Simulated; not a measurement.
# Mg4Sn4Nd4, PBE: a self-consistent calculation at fixed positions

Program: an electronic-structure code (development build), plane waves with its own PAW datasets. The cell is a known structure type with other elements put in, at an estimated volume. It was generated, and needn't be a real material.

## Input

Lengths are in Å, energies in eV and positions fractional. Keys for the starting density, mixing and convergence are left out.

```yaml
crystal:
  lattice:
    - [7.997376, 0.0, 0.0]
    - [0.0, 4.810158, 0.0]
    - [0.0, 0.0, 8.55465]
  atoms:
    - { symbol: Mg, position: [0.644, 0.25, 0.066] }
    - { symbol: Mg, position: [0.856, 0.75, 0.566] }
    - { symbol: Mg, position: [0.144, 0.25, 0.434] }
    - { symbol: Mg, position: [0.356, 0.75, 0.934] }
    - { symbol: Sn, position: [0.278, 0.25, 0.108] }
    - { symbol: Sn, position: [0.222, 0.75, 0.608] }
    - { symbol: Sn, position: [0.778, 0.25, 0.392] }
    - { symbol: Sn, position: [0.722, 0.75, 0.892] }
    - { symbol: Nd, position: [0.511, 0.25, 0.688] }
    - { symbol: Nd, position: [0.989, 0.75, 0.188] }
    - { symbol: Nd, position: [0.011, 0.25, 0.812] }
    - { symbol: Nd, position: [0.489, 0.75, 0.312] }
kpoints:
  mp_grid: { grid: [3, 4, 2], shift: [0.5, 0.0, 0.5] }
magnetization:
  spin_polarized: false
scf:
  occupations: { method: fermi_dirac }
  lower_state_search: "off"
hamiltonian:
  pseudopotentials: { kind: paw }
  xc: pbe
basis:
  ecutwfc: 420
```

## Result

- Free energy: -61115.5676 eV per cell, -5092.9640 eV per atom (its zero depends on the PAW datasets)
- Energy extrapolated to zero smearing: -61114.1263 eV per cell
- Valence electrons: 152
- k-points at the start of the run: 6
- Spin: not polarised

Electrons near each atom are the smooth valence density's integral over a sphere (radii in Å: Mg 1.40, Sn 1.40, Nd 1.40). The spheres may overlap, only waves up to 11 Å⁻¹ are summed, and the values aren't ionic charges.

| Atom | Electrons |
|---|---|
| Mg 1 | 8.96 |
| Mg 2 | 8.96 |
| Mg 3 | 8.96 |
| Mg 4 | 8.96 |
| Sn 5 | 12.36 |
| Sn 6 | 12.36 |
| Sn 7 | 12.36 |
| Sn 8 | 12.36 |
| Nd 9 | 11.49 |
| Nd 10 | 11.49 |
| Nd 11 | 11.49 |
| Nd 12 | 11.49 |

Long-wave Fourier components of the smooth valence density, as the integral over the cell of the density times exp(-iG·r), in electrons:

| h k l | d, Å | Re | Im |
|---|---|---|---|
| 1 0 1 | 5.842 | -9.71 | 0.00 |
| 1 0 -1 | 5.842 | -9.71 | 0.00 |
| 0 0 2 | 4.277 | 4.57 | 0.00 |
| 0 1 1 | 4.193 | -5.47 | 0.00 |
| 0 1 -1 | 4.193 | 5.47 | 0.00 |
| 2 0 0 | 3.999 | -10.9 | 0.00 |
| 1 0 2 | 3.772 | -17.9 | 0.00 |
| 1 0 -2 | 3.772 | 17.9 | 0.00 |
| 1 1 1 | 3.713 | -8.18 | 0.00 |
| 1 1 -1 | 3.713 | -8.18 | 0.00 |
| 1 -1 1 | 3.713 | 8.18 | 0.00 |
| 1 -1 -1 | 3.713 | 8.18 | 0.00 |
| 2 0 1 | 3.623 | 0.38 | 0.00 |
| 2 0 -1 | 3.623 | -0.38 | 0.00 |

This state isn't known to be the ground state. Spin polarisation was switched off, and a magnetic state may lie much lower.
